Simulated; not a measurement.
# Ni4Sb4, PBEsol +U with spin-orbit coupling: a self-consistent calculation at fixed positions

Program: an electronic-structure code (development build), plane waves with its own PAW datasets. The cell matches entry 9008903 of the Crystallography Open Database, at 1.020 times its volume per atom.

## Input

Lengths are in Å, energies in eV and positions fractional. Keys for the starting density, mixing and convergence are left out.

```yaml
crystal:
  lattice:
    - [1.983151, 3.434919, 5.174314]
    - [-1.983151, 3.434919, 0.0]
    - [1.983151, 3.434919, -5.174314]
  atoms:
    - { symbol: Ni, position: [0.0, 0.0, 0.0], spin: 2, spin_axis: [0.30418, 0.52686, -0.79366] }
    - { symbol: Ni, position: [0.5, 0.0, 0.5], spin: 2, spin_axis: [0.30418, 0.52686, -0.79366] }
    - { symbol: Ni, position: [0.25, 0.0, 0.75], spin: 2, spin_axis: [0.30418, 0.52686, -0.79366] }
    - { symbol: Ni, position: [0.75, 0.0, 0.25], spin: 2, spin_axis: [0.30418, 0.52686, -0.79366] }
    - { symbol: Sb, position: [0.291665, 0.33334, 0.041665] }
    - { symbol: Sb, position: [0.791665, 0.33334, 0.541665] }
    - { symbol: Sb, position: [0.20833, 0.66667, 0.45833] }
    - { symbol: Sb, position: [0.70833, 0.66667, 0.95833] }
kpoints:
  mp_grid: { grid: [3, 5, 3], shift: [0.5, 0.5, 0.5] }
magnetization:
  noncollinear: true
  spin_orbit: true
scf:
  occupations: { method: fermi_dirac, width: 0.0703 }
hamiltonian:
  pseudopotentials: { kind: paw_fr }
  xc: pbesol
  hubbard:
    projectors: all-electron-ortho-atomic
    sites: [{ species: Ni, l: d, u: 4.29, j: 0.54 }]
basis:
  ecutwfc: 420
```

## Result

- Free energy: -48858.6985 eV per cell, -6107.3373 eV per atom (its zero depends on the PAW datasets)
- Energy extrapolated to zero smearing: -48858.6640 eV per cell
- Valence electrons: 132
- k-points at the start of the run: 23
- Spin: spinor wavefunctions, with every site's spin moment under 0.01 μB

Electrons near each atom are the smooth valence density's integral over a sphere (radii in Å: Ni 1.38, Sb 1.40). The spheres may overlap, only waves up to 11 Å⁻¹ are summed, and the values aren't ionic charges.

| Atom | Electrons |
|---|---|
| Ni 1 | 17.91 |
| Ni 2 | 17.91 |
| Ni 3 | 17.91 |
| Ni 4 | 17.91 |
| Sb 5 | 13.20 |
| Sb 6 | 13.20 |
| Sb 7 | 13.20 |
| Sb 8 | 13.20 |

Eigenvalues of the Hubbard occupation matrices (spin and orbital together):

- Ni 1 3d: 0.84 0.84 0.84 0.84 0.93 0.93 0.96 0.96 0.96 0.96
- Ni 2 3d: 0.84 0.84 0.84 0.84 0.93 0.93 0.96 0.96 0.96 0.96
- Ni 3 3d: 0.84 0.84 0.84 0.84 0.93 0.93 0.96 0.96 0.96 0.96
- Ni 4 3d: 0.84 0.84 0.84 0.84 0.93 0.93 0.96 0.96 0.96 0.96

Long-wave Fourier components of the smooth valence density, as its integral over the cell times exp(-iG·r), in electrons:

| h k l | d, Å | Re | Im |
|---|---|---|---|
| 1 1 1 | 3.435 | 38.5 | 0.00 |
| 0 1 0 | 3.435 | 38.5 | 0.00 |
| 1 0 1 | 3.435 | 38.5 | 0.00 |
| 0 1 2 | 2.862 | -29.4 | 0.00 |
| 2 1 0 | 2.862 | 29.4 | 0.00 |
| 1 1 -1 | 2.862 | -29.4 | 0.00 |
| 1 -1 -1 | 2.862 | 29.4 | 0.00 |
| 0 0 2 | 2.862 | 29.4 | 0.00 |
| 2 0 0 | 2.862 | -29.4 | 0.00 |
| 2 0 -2 | 2.587 | 19.5 | 0.00 |
| 1 -1 -3 | 2.067 | 55.3 | 0.00 |
| 3 1 -1 | 2.067 | 55.3 | 0.00 |
| 1 0 -3 | 2.067 | 55.3 | 0.00 |
| 2 1 -2 | 2.067 | 55.3 | 0.00 |

This state isn't known to be the ground state.
